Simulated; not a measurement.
# Os6Sb12, PBE: a self-consistent calculation at fixed positions

Program: an electronic-structure code (development build), plane waves with its own PAW datasets. The cell is a slab in vacuum. It was generated, and needn't be a real material.

## Input

Lengths are in Å, energies in eV and positions fractional. Keys for the starting density, mixing and convergence are left out.

```yaml
crystal:
  lattice:
    - [3.324683, 0.0, 0.0]
    - [-0.10294, -6.990256, 0.0]
    - [0.0, 0.0, 33.53248333]
  atoms:
    - { symbol: Os, position: [0.929564, 0.957535, 0.34144381] }
    - { symbol: Os, position: [0.978695, 0.986195, 0.50961137] }
    - { symbol: Os, position: [0.923898, 0.978874, 0.69336646] }
    - { symbol: Os, position: [0.505324, 0.523424, 0.25348555] }
    - { symbol: Os, position: [0.455379, 0.500604, 0.42108312] }
    - { symbol: Os, position: [0.409242, 0.466037, 0.60036325] }
    - { symbol: Sb, position: [0.883536, 0.303115, 0.36615309] }
    - { symbol: Sb, position: [0.921013, 0.344094, 0.54148206] }
    - { symbol: Sb, position: [0.009332, 0.36872, 0.72756239] }
    - { symbol: Sb, position: [0.003802, 0.645284, 0.30817539] }
    - { symbol: Sb, position: [0.030406, 0.622916, 0.47857489] }
    - { symbol: Sb, position: [0.995215, 0.631749, 0.65916498] }
    - { symbol: Sb, position: [0.512725, 0.125104, 0.28705144] }
    - { symbol: Sb, position: [0.515187, 0.156637, 0.45888839] }
    - { symbol: Sb, position: [0.510111, 0.147497, 0.64137508] }
    - { symbol: Sb, position: [0.585852, 0.828446, 0.388866] }
    - { symbol: Sb, position: [0.541763, 0.827134, 0.57249822] }
    - { symbol: Sb, position: [0.4895, 0.830592, 0.74651445] }
kpoints:
  mp_grid: { grid: [5, 3, 1], shift: [0.5, 0.0, 0.0] }
magnetization:
  spin_polarized: false
scf:
  occupations: { method: fermi_dirac }
  lower_state_search: "off"
hamiltonian:
  pseudopotentials: { kind: paw }
  xc: pbe
efield:
  axis: 3
  dipole_correction: true
basis:
  ecutwfc: 420
```

## Result

- Free energy: -146110.3935 eV per cell, -8117.2441 eV per atom (its zero depends on the PAW datasets)
- Energy extrapolated to zero smearing: -146110.2322 eV per cell
- Valence electrons: 276
- k-points at the start of the run: 8
- Spin: not polarised

Electrons near each atom are the smooth valence density's integral over a sphere (radii in Å: Os 1.40, Sb 1.40). The spheres may overlap, only waves up to 11 Å⁻¹ are summed, and the values aren't ionic charges.

| Atom | Electrons |
|---|---|
| Os 1 | 15.50 |
| Os 2 | 14.74 |
| Os 3 | 14.87 |
| Os 4 | 14.53 |
| Os 5 | 14.87 |
| Os 6 | 14.79 |
| Sb 7 | 13.17 |
| Sb 8 | 13.17 |
| Sb 9 | 12.96 |
| Sb 10 | 13.31 |
| Sb 11 | 13.20 |
| Sb 12 | 13.11 |
| Sb 13 | 13.06 |
| Sb 14 | 13.18 |
| Sb 15 | 13.18 |
| Sb 16 | 13.69 |
| Sb 17 | 13.04 |
| Sb 18 | 13.09 |

Long-wave Fourier components of the smooth valence density, as its integral over the cell times exp(-iG·r), in electrons:

| h k l | d, Å | Re | Im |
|---|---|---|---|
| 0 0 1 | 33.532 | -164 | -2.33 |
| 0 0 2 | 16.766 | -17.4 | 6.29 |
| 0 0 3 | 11.178 | 56.0 | -5.87 |
| 0 0 4 | 8.383 | 13.0 | -1.23 |
| 0 1 0 | 6.990 | -3.96 | 6.28 |
| 0 1 1 | 6.843 | -0.53 | 9.51 |
| 0 1 -1 | 6.843 | 2.91 | -8.79 |
| 0 0 5 | 6.707 | -32.5 | 5.80 |
| 0 1 2 | 6.452 | -5.78 | -2.47 |
| 0 1 -2 | 6.452 | 1.88 | -13.1 |
| 0 1 3 | 5.927 | 13.7 | -10.7 |
| 0 1 -3 | 5.927 | 2.79 | 18.5 |
| 0 0 6 | 5.589 | -5.81 | -1.47 |
| 0 1 4 | 5.369 | 3.64 | -4.57 |

This state isn't known to be the ground state.
